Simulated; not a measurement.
# Ga12Co4, LDA: a self-consistent calculation at fixed positions

Program: an electronic-structure code (development build), plane waves with its own PAW datasets. The cell is a slab in vacuum. It was generated, and needn't be a real material.

## Input

Lengths are in Å, energies in eV and positions fractional. Keys for the starting density, mixing and convergence are left out.

```yaml
crystal:
  lattice:
    - [6.384505, 0.0, 0.0]
    - [0.018764, 8.992838, 0.0]
    - [0.0, 0.0, 21.10684136]
  atoms:
    - { symbol: Ga, position: [0.157809, 0.917116, 0.46636602] }
    - { symbol: Ga, position: [0.343826, 0.417196, 0.47232862] }
    - { symbol: Ga, position: [0.839326, 0.789942, 0.40444512] }
    - { symbol: Ga, position: [0.642554, 0.265722, 0.40271303] }
    - { symbol: Ga, position: [0.648548, 0.027563, 0.50388525] }
    - { symbol: Ga, position: [0.854069, 0.513769, 0.50094103] }
    - { symbol: Ga, position: [0.325524, 0.162805, 0.570789] }
    - { symbol: Ga, position: [0.159492, 0.653609, 0.56881877] }
    - { symbol: Co, position: [0.351638, 0.142887, 0.45605013], spin: 3.0 }
    - { symbol: Co, position: [0.141881, 0.640759, 0.45246564], spin: -3.0 }
    - { symbol: Co, position: [0.634523, 0.29838, 0.52290608], spin: 3.0 }
    - { symbol: Co, position: [0.836124, 0.780723, 0.52273386], spin: -3.0 }
    - { symbol: Ga, position: [0.017685, 0.204344, 0.48253162] }
    - { symbol: Ga, position: [0.969996, 0.968127, 0.59728697] }
    - { symbol: Ga, position: [0.516805, 0.742838, 0.4879685] }
    - { symbol: Ga, position: [0.48561, 0.45904, 0.59671181] }
kpoints:
  mp_grid: { grid: [3, 2, 1], shift: [0.5, 0.0, 0.0] }
magnetization:
  spin_polarized: true
scf:
  occupations: { method: cold, width: 0.0337 }
hamiltonian:
  pseudopotentials: { kind: paw }
  xc: lda
efield:
  axis: 3
  dipole_correction: true
basis:
  ecutwfc: 420
```

## Result

- Free energy: -64727.2483 eV per cell, -4045.4530 eV per atom (its zero depends on the PAW datasets)
- Energy extrapolated to zero smearing: -64727.2490 eV per cell
- Valence electrons: 224
- k-points at the start of the run: 4
- Spin: collinear

Electrons near each atom are the smooth valence density's integral over a sphere (radii in Å: Ga 1.40, Co 1.39). The spheres may overlap, only waves up to 11 Å⁻¹ are summed, and the values aren't ionic charges. The spin moments are the program's own, from other spheres that don't overlap.

| Atom | Electrons | Spin moment, μB |
|---|---|---|
| Ga 1 | 12.05 | 0.00 |
| Ga 2 | 12.10 | 0.00 |
| Ga 3 | 11.87 | 0.00 |
| Ga 4 | 11.81 | 0.00 |
| Ga 5 | 12.09 | 0.00 |
| Ga 6 | 12.06 | 0.00 |
| Ga 7 | 11.93 | 0.00 |
| Ga 8 | 11.91 | 0.00 |
| Co 9 | 16.90 | 0.00 |
| Co 10 | 16.67 | -0.06 |
| Co 11 | 16.85 | -0.01 |
| Co 12 | 16.91 | 0.01 |
| Ga 13 | 12.01 | 0.00 |
| Ga 14 | 11.74 | 0.00 |
| Ga 15 | 12.07 | 0.00 |
| Ga 16 | 11.81 | 0.00 |

Long-wave Fourier components of the smooth valence density, as its integral over the cell times exp(-iG·r), in electrons:

| h k l | d, Å | Re | Im |
|---|---|---|---|
| 0 0 1 | 21.107 | -208 | -0.68 |
| 0 0 2 | 10.553 | 166 | 2.57 |
| 0 1 0 | 8.993 | 2.27 | -1.66 |
| 0 1 1 | 8.273 | -1.42 | -0.19 |
| 0 1 -1 | 8.273 | -2.35 | 2.97 |
| 0 0 3 | 7.036 | -111 | -6.34 |
| 0 1 2 | 6.845 | 0.12 | 2.08 |
| 0 1 -2 | 6.845 | 1.70 | -3.53 |
| 1 0 0 | 6.385 | -2.10 | -0.69 |
| 1 0 1 | 6.111 | 6.00 | 0.72 |
| 1 0 -1 | 6.111 | -1.90 | 1.65 |
| 0 1 3 | 5.541 | 1.07 | -3.41 |
| 0 1 -3 | 5.541 | -0.61 | 3.48 |
| 1 0 2 | 5.463 | -5.24 | -0.70 |

This state isn't known to be the ground state.
